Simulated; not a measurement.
# WOCl4, a composed functional: a self-consistent calculation at fixed positions

Program: an electronic-structure code (development build), plane waves with its own PAW datasets. The cell is strained, with displaced atoms. It was generated, and needn't be a real material.

## Input

Lengths are in Å, energies in eV and positions fractional. Keys for the starting density, mixing and convergence are left out.

```yaml
crystal:
  lattice:
    - [-0.037931, -0.012374, 4.10118]
    - [4.339775, -4.28099, 2.023466]
    - [4.377208, 4.280493, -2.103979]
  atoms:
    - { symbol: W, position: [0.009913, 0.982932, 0.001789] }
    - { symbol: O, position: [0.561519, 0.001807, 0.972151] }
    - { symbol: Cl, position: [0.282737, 0.815063, 0.329252] }
    - { symbol: Cl, position: [0.228324, 0.646383, 0.785214] }
    - { symbol: Cl, position: [0.834999, 0.202154, 0.635724] }
    - { symbol: Cl, position: [0.966025, 0.34422, 0.179798] }
kpoints:
  mp_grid: { grid: [5, 3, 3], shift: [0.0, 0.5, 0.5] }
magnetization:
  spin_polarized: false
scf:
  occupations: { method: fermi_dirac }
  lower_state_search: "off"
hamiltonian:
  pseudopotentials: { kind: paw }
  xc:
    exchange: { pbe: { weight: 1.0, kappa: 1.172, mu: 0.2138 } }
    correlation: lyp
basis:
  ecutwfc: 420
```

## Result

- Free energy: -15271.6646 eV per cell, -2545.2774 eV per atom (its zero depends on the PAW datasets)
- Energy extrapolated to zero smearing: -15271.6623 eV per cell
- Valence electrons: 48
- k-points at the start of the run: 23
- Spin: not polarised

Electrons near each atom are the smooth valence density's integral over a sphere (radii in Å: W 1.40, O 0.95, Cl 1.28). The spheres may overlap, only waves up to 11 Å⁻¹ are summed, and the values aren't ionic charges.

| Atom | Electrons |
|---|---|
| W 1 | 12.55 |
| O 2 | 5.71 |
| Cl 3 | 6.22 |
| Cl 4 | 6.10 |
| Cl 5 | 6.10 |
| Cl 6 | 6.12 |

Long-wave Fourier components of the smooth valence density, as the integral over the cell of the density times exp(-iG·r), in electrons:

| h k l | d, Å | Re | Im |
|---|---|---|---|
| 0 1 0 | 6.104 | 14.1 | 0.58 |
| 0 0 1 | 6.103 | 14.0 | 0.65 |
| 0 1 1 | 4.358 | 10.8 | 0.82 |
| 0 1 -1 | 4.274 | 10.7 | 1.37 |
| 1 0 -1 | 3.737 | 7.01 | 1.97 |
| 1 1 -1 | 3.706 | 8.20 | -0.60 |
| 1 0 0 | 3.688 | 10.4 | -2.56 |
| 1 1 0 | 3.684 | 13.5 | -2.16 |
| 0 2 0 | 3.052 | 3.74 | 1.88 |
| 0 0 2 | 3.051 | 3.39 | -0.54 |
| 1 0 -2 | 2.847 | -5.96 | 10.9 |
| 1 -1 -1 | 2.839 | 6.06 | 0.94 |
| 1 1 -2 | 2.821 | 2.76 | 3.52 |
| 1 -1 0 | 2.806 | -7.48 | 5.84 |

This state isn't known to be the ground state.
